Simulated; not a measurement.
# Al2HgS4, PBE: a self-consistent calculation at fixed positions

Program: an electronic-structure code (development build), plane waves with its own PAW datasets. The cell is disordered. It was generated, and needn't be a real material.

## Input

Lengths are in Å, energies in eV and positions fractional. Keys for the starting density, mixing and convergence are left out.

```yaml
crystal:
  lattice:
    - [4.793507, -1.153851, 0.595872]
    - [-0.36736, 5.698511, 0.681761]
    - [1.371343, -1.026997, 6.284345]
  atoms:
    - { symbol: Al, position: [0.96569, 0.214871, 0.397423] }
    - { symbol: Hg, position: [0.824636, 0.595406, 0.729557] }
    - { symbol: Al, position: [0.415601, 0.96971, 0.774702] }
    - { symbol: S, position: [0.217136, 0.689378, 0.1814] }
    - { symbol: S, position: [0.441175, 0.572882, 0.479429] }
    - { symbol: S, position: [0.597665, 0.27767, 0.133174] }
    - { symbol: S, position: [0.816995, 0.881768, 0.10263] }
kpoints:
  mp_grid: { grid: [4, 3, 3], shift: [0.5, 0.0, 0.5] }
magnetization:
  spin_polarized: false
scf:
  occupations: { method: fermi_dirac }
  lower_state_search: "off"
hamiltonian:
  pseudopotentials: { kind: paw }
  xc: pbe
basis:
  ecutwfc: 420
```

## Result

- Free energy: -18493.4476 eV per cell, -2641.9211 eV per atom (its zero depends on the PAW datasets)
- Energy extrapolated to zero smearing: -18493.3895 eV per cell
- Valence electrons: 50
- k-points at the start of the run: 18
- Spin: not polarised

Electrons near each atom are the smooth valence density's integral over a sphere (radii in Å: Al 1.40, Hg 1.40, S 1.32). The spheres may overlap, only waves up to 11 Å⁻¹ are summed, and the values aren't ionic charges.

| Atom | Electrons |
|---|---|
| Al 1 | 1.58 |
| Hg 2 | 18.44 |
| Al 3 | 1.56 |
| S 4 | 5.01 |
| S 5 | 5.02 |
| S 6 | 5.01 |
| S 7 | 5.00 |

Long-wave Fourier components of the smooth valence density, as its integral over the cell times exp(-iG·r), in electrons:

| h k l | d, Å | Re | Im |
|---|---|---|---|
| 0 0 1 | 6.081 | 0.92 | 6.48 |
| 0 1 0 | 5.518 | -15.4 | 13.2 |
| 1 0 0 | 4.461 | 2.66 | 14.4 |
| 1 0 1 | 4.422 | -11.9 | 8.61 |
| 0 1 1 | 4.189 | -1.02 | -12.1 |
| 1 -1 0 | 4.061 | 1.55 | -12.8 |
| 0 1 -1 | 3.991 | 13.1 | 10.0 |
| 1 -1 1 | 3.940 | 12.2 | 0.69 |
| 1 0 -1 | 3.109 | 12.1 | -4.71 |
| 1 1 1 | 3.107 | 10.6 | -9.68 |
| 1 1 0 | 3.078 | -5.37 | -1.08 |
| 1 0 2 | 3.070 | -2.38 | -10.5 |
| 0 0 2 | 3.040 | -11.1 | -9.18 |
| 1 -1 -1 | 3.002 | -13.9 | -3.94 |

This state isn't known to be the ground state.
